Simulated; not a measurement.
# As8La6, r2SCAN: a self-consistent calculation at fixed positions

Program: an electronic-structure code (development build), plane waves with its own PAW datasets. The cell is a known structure type with other elements put in, at an estimated volume. It was generated, and needn't be a real material.

## Input

Lengths are in Å, energies in eV and positions fractional. Keys for the starting density, mixing and convergence are left out.

```yaml
crystal:
  lattice:
    - [-4.486225, 4.486225, 4.486225]
    - [4.486225, -4.486225, 4.486225]
    - [4.486225, 4.486225, -4.486225]
  atoms:
    - { symbol: As, position: [0.166, 0.166, 0.166] }
    - { symbol: As, position: [0.834, 0.5, 0.0] }
    - { symbol: As, position: [0.5, 0.0, 0.334] }
    - { symbol: As, position: [0.0, 0.834, 0.5] }
    - { symbol: As, position: [0.334, 0.5, 0.0] }
    - { symbol: As, position: [0.666, 0.666, 0.666] }
    - { symbol: As, position: [0.0, 0.334, 0.5] }
    - { symbol: As, position: [0.5, 0.0, 0.834] }
    - { symbol: La, position: [0.25, 0.625, 0.375] }
    - { symbol: La, position: [0.375, 0.25, 0.625] }
    - { symbol: La, position: [0.75, 0.875, 0.125] }
    - { symbol: La, position: [0.125, 0.75, 0.875] }
    - { symbol: La, position: [0.625, 0.375, 0.25] }
    - { symbol: La, position: [0.875, 0.125, 0.75] }
kpoints:
  mp_grid: { grid: [3, 3, 3], shift: [0.0, 0.0, 0.0] }
magnetization:
  spin_polarized: false
scf:
  occupations: { method: fermi_dirac }
  lower_state_search: "off"
hamiltonian:
  pseudopotentials: { kind: paw }
  xc: r2scan
basis:
  ecutwfc: 500
```

## Result

- Free energy: -76523.7756 eV per cell, -5465.9840 eV per atom (its zero depends on the PAW datasets)
- Energy extrapolated to zero smearing: -76523.6017 eV per cell
- Valence electrons: 186
- k-points at the start of the run: 4
- Spin: not polarised

Electrons near each atom are the smooth valence density's integral over a sphere (radii in Å: As 1.40, La 1.40). The spheres may overlap, only waves up to 11 Å⁻¹ are summed, and the values aren't ionic charges.

| Atom | Electrons |
|---|---|
| As 1 | 14.10 |
| As 2 | 14.10 |
| As 3 | 14.10 |
| As 4 | 14.10 |
| As 5 | 14.10 |
| As 6 | 14.10 |
| As 7 | 14.10 |
| As 8 | 14.10 |
| La 9 | 8.21 |
| La 10 | 8.21 |
| La 11 | 8.21 |
| La 12 | 8.21 |
| La 13 | 8.21 |
| La 14 | 8.21 |

Long-wave Fourier components of the smooth valence density, as its integral over the cell times exp(-iG·r), in electrons:

| h k l | d, Å | Re | Im |
|---|---|---|---|
| 0 2 -1 | 3.663 | 23.3 | -4.70 |
| 1 1 0 | 3.663 | -23.3 | -4.70 |
| 1 1 -2 | 3.663 | 23.3 | 4.70 |
| 2 0 -1 | 3.663 | -23.3 | 4.70 |
| 0 1 1 | 3.663 | -23.3 | -4.70 |
| 0 1 -2 | 3.663 | -23.3 | -4.70 |
| 1 0 1 | 3.663 | -23.3 | -4.70 |
| 1 0 -2 | 3.663 | 23.3 | 4.70 |
| 1 -2 0 | 3.663 | -23.3 | -4.70 |
| 1 -2 1 | 3.663 | 23.3 | 4.70 |
| 2 -1 0 | 3.663 | 23.3 | -4.70 |
| 2 -1 -1 | 3.663 | 23.3 | -4.70 |
| 0 0 2 | 3.172 | 12.6 | 0.00 |
| 0 2 0 | 3.172 | 12.6 | 0.00 |

This state isn't known to be the ground state.
